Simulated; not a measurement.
# Yb2Se2, r2SCAN +U: a self-consistent calculation at fixed positions

Program: an electronic-structure code (development build), plane waves with its own PAW datasets. The cell matches entry 9008774 of the Crystallography Open Database, at 1.046 times its volume per atom.

## Input

Lengths are in Å, energies in eV and positions fractional. Keys for the starting density, mixing and convergence are left out.

```yaml
crystal:
  lattice:
    - [0.0, 2.97747279, 2.97747279]
    - [2.97747279, 0.0, 2.97747279]
    - [5.95494559, 5.95494559, 0.0]
  atoms:
    - { symbol: Yb, position: [0.0, 0.0, 0.0] }
    - { symbol: Yb, position: [0.0, 0.0, 0.5] }
    - { symbol: Se, position: [0.5, 0.5, 0.25] }
    - { symbol: Se, position: [0.5, 0.5, 0.75] }
kpoints:
  mp_grid: { grid: [5, 5, 3], shift: [0.0, 0.0, 0.0] }
magnetization:
  spin_polarized: true
scf:
  occupations: { method: fermi_dirac, width: 0.0252 }
hamiltonian:
  pseudopotentials: { kind: paw }
  xc: r2scan
  hubbard:
    projectors: all-electron-ortho-atomic
    sites: [{ species: Yb, l: f, u: 4.51, j: 0.95 }]
basis:
  ecutwfc: 500
```

## Result

- Free energy: -38576.5452 eV per cell, -9644.1363 eV per atom (its zero depends on the PAW datasets)
- Energy extrapolated to zero smearing: -38576.5452 eV per cell
- Valence electrons: 80
- k-points at the start of the run: 24
- Spin: collinear, with every site's spin moment under 0.01 μB

Electrons near each atom are the smooth valence density's integral over a sphere (radii in Å: Yb 1.40, Se 1.40). The spheres may overlap, only waves up to 11 Å⁻¹ are summed, and the values aren't ionic charges.

| Atom | Electrons |
|---|---|
| Yb 1 | 22.07 |
| Yb 2 | 22.07 |
| Se 3 | 15.23 |
| Se 4 | 15.23 |

Long-wave Fourier components of the smooth valence density, as its integral over the cell times exp(-iG·r), in electrons:

| h k l | d, Å | Re | Im |
|---|---|---|---|
| 0 0 2 | 3.438 | 11.7 | 0.00 |
| 1 1 2 | 3.438 | 11.7 | 0.00 |
| 1 0 0 | 3.438 | 11.7 | 0.00 |
| 0 1 0 | 3.438 | 11.7 | 0.00 |
| 1 0 2 | 2.978 | 54.8 | 0.00 |
| 1 1 0 | 2.978 | 54.8 | 0.00 |
| 0 1 2 | 2.978 | 54.8 | 0.00 |
| 0 1 -2 | 2.105 | 41.6 | 0.00 |
| 1 0 -2 | 2.105 | 41.6 | 0.00 |
| 1 1 4 | 2.105 | 41.6 | 0.00 |
| 2 1 2 | 2.105 | 41.6 | 0.00 |
| 1 2 2 | 2.105 | 41.6 | 0.00 |
| 1 -1 0 | 2.105 | 41.6 | 0.00 |
| 1 0 4 | 1.796 | 7.49 | 0.00 |

This state isn't known to be the ground state.
